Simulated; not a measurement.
# OsMgBa2O6, PBE +U with spin-orbit coupling: a self-consistent calculation at fixed positions

Program: an electronic-structure code (development build), plane waves with its own PAW datasets. The cell is a known structure type with other elements put in, at an estimated volume. It was generated, and needn't be a real material.

## Input

Lengths are in Å, energies in eV and positions fractional. Keys for the starting density, mixing and convergence are left out.

```yaml
crystal:
  lattice:
    - [0.0, 4.03739223, 4.03739223]
    - [4.03739223, 0.0, 4.03739223]
    - [4.03739223, 4.03739223, 0.0]
  atoms:
    - { symbol: Os, position: [0.0, 0.0, 0.0] }
    - { symbol: Mg, position: [0.5, 0.5, 0.5] }
    - { symbol: Ba, position: [0.25, 0.25, 0.25] }
    - { symbol: Ba, position: [0.75, 0.75, 0.75] }
    - { symbol: O, position: [0.760068862, 0.239931138, 0.239931138] }
    - { symbol: O, position: [0.239931138, 0.760068862, 0.760068862] }
    - { symbol: O, position: [0.239931138, 0.760068862, 0.239931138] }
    - { symbol: O, position: [0.760068862, 0.239931138, 0.760068862] }
    - { symbol: O, position: [0.239931138, 0.239931138, 0.760068862] }
    - { symbol: O, position: [0.760068862, 0.760068862, 0.239931138] }
kpoints:
  mp_grid: { grid: [4, 4, 4], shift: [0.0, 0.0, 0.0] }
magnetization:
  noncollinear: true
  spin_orbit: true
scf:
  occupations: { method: fermi_dirac }
hamiltonian:
  pseudopotentials: { kind: paw_fr }
  xc: pbe
  hubbard:
    projectors: all-electron-ortho-atomic
    sites: [{ species: Os, l: d, u: 3.71, j: 0.9 }]
basis:
  ecutwfc: 420
```

## Result

- Free energy: -28655.2748 eV per cell, -2865.5275 eV per atom (its zero depends on the PAW datasets)
- Energy extrapolated to zero smearing: -28655.1877 eV per cell
- Valence electrons: 82
- k-points at the start of the run: 8
- Spin: spinor wavefunctions, with every site's spin moment under 0.01 μB

Electrons near each atom are the smooth valence density's integral over a sphere (radii in Å: Os 1.40, Mg 1.40, Ba 1.40, O 0.95). The spheres may overlap, only waves up to 11 Å⁻¹ are summed, and the values aren't ionic charges.

| Atom | Electrons |
|---|---|
| Os 1 | 15.72 |
| Mg 2 | 9.54 |
| Ba 3 | 7.41 |
| Ba 4 | 7.41 |
| O 5 | 5.71 |
| O 6 | 5.71 |
| O 7 | 5.71 |
| O 8 | 5.71 |
| O 9 | 5.71 |
| O 10 | 5.71 |

Eigenvalues of the Hubbard occupation matrices (spin and orbital together):

- Os 1 5d: 0.44 0.44 0.44 0.44 0.45 0.45 0.78 0.78 0.78 0.78

Long-wave Fourier components of the smooth valence density, as its integral over the cell times exp(-iG·r), in electrons:

| h k l | d, Å | Re | Im |
|---|---|---|---|
| 0 0 1 | 4.662 | 5.83 | 0.00 |
| 0 1 0 | 4.662 | 5.83 | 0.00 |
| 1 0 0 | 4.662 | 5.83 | 0.00 |
| 1 1 1 | 4.662 | 5.83 | 0.00 |
| 0 1 1 | 4.037 | 18.9 | 0.00 |
| 1 0 1 | 4.037 | 18.9 | 0.00 |
| 1 1 0 | 4.037 | 18.9 | 0.00 |
| 0 1 -1 | 2.855 | 13.0 | 0.00 |
| 1 0 -1 | 2.855 | 13.0 | 0.00 |
| 1 1 2 | 2.855 | 13.0 | 0.00 |
| 1 2 1 | 2.855 | 13.0 | 0.00 |
| 1 -1 0 | 2.855 | 13.0 | 0.00 |
| 2 1 1 | 2.855 | 13.0 | 0.00 |
| 0 1 2 | 2.435 | 0.03 | 0.00 |

A later search on this cell and these settings reached a state 30 meV per atom lower, so the state above isn't the ground state.
